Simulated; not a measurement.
# Sr4H4Cu4Zn, PBE +U: a self-consistent calculation at fixed positions

Program: an electronic-structure code (development build), plane waves with its own PAW datasets. The cell is a crystal's, with a point defect. It was generated, and needn't be a real material.

## Input

Lengths are in Å, energies in eV and positions fractional. Keys for the starting density, mixing and convergence are left out.

```yaml
crystal:
  lattice:
    - [7.808294, -0.180488, 0.03989]
    - [-0.090244, 3.659544, -0.008818]
    - [3.942705, -0.107292, 6.946378]
  atoms:
    - { symbol: Sr, position: [0.385249, 0.506658, 0.230116] }
    - { symbol: Sr, position: [0.901986, 0.571992, 0.18162] }
    - { symbol: Sr, position: [0.372947, 0.950171, 0.800229] }
    - { symbol: Sr, position: [0.858865, 0.937871, 0.784956] }
    - { symbol: H, position: [0.992794, 0.997705, 0.002914] }
    - { symbol: H, position: [0.498273, 0.978794, 0.982212] }
    - { symbol: H, position: [0.253606, 0.587148, 0.026479] }
    - { symbol: H, position: [0.782758, 0.48715, 0.96922] }
    - { symbol: Cu, position: [0.173422, 0.498327, 0.717059], spin: 1.0 }
    - { symbol: Cu, position: [0.659361, 0.518545, 0.688708], spin: 1.0 }
    - { symbol: Cu, position: [0.10283, 0.014056, 0.267046], spin: 1.0 }
    - { symbol: Cu, position: [0.615209, 0.97717, 0.31328], spin: 1.0 }
    - { symbol: Zn, position: [0.038152, 0.343987, 0.506944] }
kpoints:
  mp_grid: { grid: [3, 5, 3], shift: [0.5, 0.0, 0.0] }
magnetization:
  spin_polarized: true
scf:
  occupations: { method: fermi_dirac }
hamiltonian:
  pseudopotentials: { kind: paw }
  xc: pbe
  hubbard:
    sites: [{ species: Cu, l: d, u_eff: 2.36 }]
    projectors: all-electron-ortho-atomic
total_charge: 2
basis:
  ecutwfc: 420
```

## Result

- Free energy: -44073.5851 eV per cell, -3390.2758 eV per atom (its zero depends on the PAW datasets)
- Energy extrapolated to zero smearing: -44073.5519 eV per cell
- Valence electrons: 130
- k-points at the start of the run: 23
- Spin: collinear, with every site's spin moment under 0.01 μB

Electrons near each atom are the smooth valence density's integral over a sphere (radii in Å: Sr 1.40, H 0.66, Cu 1.40, Zn 1.40). The spheres may overlap, only waves up to 11 Å⁻¹ are summed, and the values aren't ionic charges.

| Atom | Electrons |
|---|---|
| Sr 1 | 8.17 |
| Sr 2 | 8.28 |
| Sr 3 | 8.25 |
| Sr 4 | 8.30 |
| H 5 | 0.66 |
| H 6 | 0.64 |
| H 7 | 0.65 |
| H 8 | 0.65 |
| Cu 9 | 18.38 |
| Cu 10 | 18.38 |
| Cu 11 | 18.67 |
| Cu 12 | 18.33 |
| Zn 13 | 11.66 |

Long-wave Fourier components of the smooth valence density, as its integral over the cell times exp(-iG·r), in electrons:

| h k l | d, Å | Re | Im |
|---|---|---|---|
| 0 0 1 | 6.926 | -17.5 | 0.61 |
| 1 0 1 | 6.828 | -3.72 | -4.93 |
| 1 0 0 | 6.767 | 10.4 | -2.40 |
| 1 0 2 | 3.992 | 5.39 | -3.47 |
| 1 0 -1 | 3.955 | -3.20 | 0.00 |
| 2 0 1 | 3.901 | -8.45 | 2.29 |
| 0 1 0 | 3.656 | -5.27 | 1.94 |
| 0 0 2 | 3.463 | -56.9 | -3.16 |
| 2 0 2 | 3.414 | 13.1 | 33.2 |
| 2 0 0 | 3.384 | 0.18 | -39.4 |
| 1 -1 1 | 3.284 | 1.23 | -15.0 |
| 1 -1 0 | 3.271 | 3.27 | 12.7 |
| 0 1 -1 | 3.240 | 7.90 | 47.4 |
| 0 1 1 | 3.228 | 4.75 | -30.8 |

This state isn't known to be the ground state.
